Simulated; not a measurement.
# EuReC5Ba2, r2SCAN: a self-consistent calculation at fixed positions

Program: an electronic-structure code (development build), plane waves with its own PAW datasets. The cell is a crystal's, with a point defect. It was generated, and needn't be a real material.

## Input

Lengths are in Å, energies in eV and positions fractional. Keys for the starting density, mixing and convergence are left out.

```yaml
crystal:
  lattice:
    - [0.007176, 4.223821, 4.269193]
    - [4.366079, -0.04245, 4.318819]
    - [4.370536, 4.277904, -0.046907]
  atoms:
    - { symbol: Eu, position: [0.493335, 0.474917, 0.522551] }
    - { symbol: Re, position: [0.982619, 0.030775, 0.003346] }
    - { symbol: C, position: [0.754006, 0.266619, 0.245071] }
    - { symbol: C, position: [0.258013, 0.749358, 0.249122] }
    - { symbol: C, position: [0.260855, 0.754366, 0.748579] }
    - { symbol: C, position: [0.786951, 0.234588, 0.74885] }
    - { symbol: C, position: [0.230529, 0.255453, 0.766391] }
    - { symbol: Ba, position: [0.269185, 0.235476, 0.235309] }
    - { symbol: Ba, position: [0.751741, 0.752239, 0.754324] }
kpoints:
  mp_grid: { grid: [4, 4, 4], shift: [0.0, 0.5, 0.5] }
magnetization:
  spin_polarized: false
scf:
  occupations: { method: fermi_dirac, width: 0.0661 }
hamiltonian:
  pseudopotentials: { kind: paw }
  xc: r2scan
basis:
  ecutwfc: 500
```

## Result

- Free energy: -32832.2862 eV per cell, -3648.0318 eV per atom (its zero depends on the PAW datasets)
- Energy extrapolated to zero smearing: -32832.2502 eV per cell
- Valence electrons: 72
- k-points at the start of the run: 32
- Spin: not polarised

Electrons near each atom are the smooth valence density's integral over a sphere (radii in Å: Eu 1.40, Re 1.40, C 1.06, Ba 1.40). The spheres may overlap, only waves up to 11 Å⁻¹ are summed, and the values aren't ionic charges.

| Atom | Electrons |
|---|---|
| Eu 1 | 15.57 |
| Re 2 | 13.93 |
| C 3 | 3.65 |
| C 4 | 3.50 |
| C 5 | 3.44 |
| C 6 | 3.72 |
| C 7 | 3.69 |
| Ba 8 | 7.42 |
| Ba 9 | 7.41 |

Long-wave Fourier components of the smooth valence density, as its integral over the cell times exp(-iG·r), in electrons:

| h k l | d, Å | Re | Im |
|---|---|---|---|
| 0 0 1 | 5.027 | -0.38 | 5.11 |
| 0 1 0 | 5.020 | -1.15 | -7.78 |
| 1 1 1 | 4.953 | -2.30 | -5.49 |
| 1 0 0 | 4.942 | -1.60 | -2.72 |
| 0 1 1 | 4.365 | 14.9 | -2.75 |
| 1 1 0 | 4.317 | 21.3 | 0.38 |
| 1 0 1 | 4.271 | 15.1 | 0.87 |
| 0 1 -1 | 3.071 | 22.4 | 0.68 |
| 1 2 1 | 3.070 | 22.4 | 0.69 |
| 1 0 -1 | 3.068 | 22.6 | 1.33 |
| 1 1 2 | 3.057 | 17.7 | -1.14 |
| 1 -1 0 | 3.049 | 17.3 | 1.87 |
| 2 1 1 | 3.003 | 22.3 | 0.79 |
| 0 1 2 | 2.631 | -1.96 | 1.42 |

This state isn't known to be the ground state.
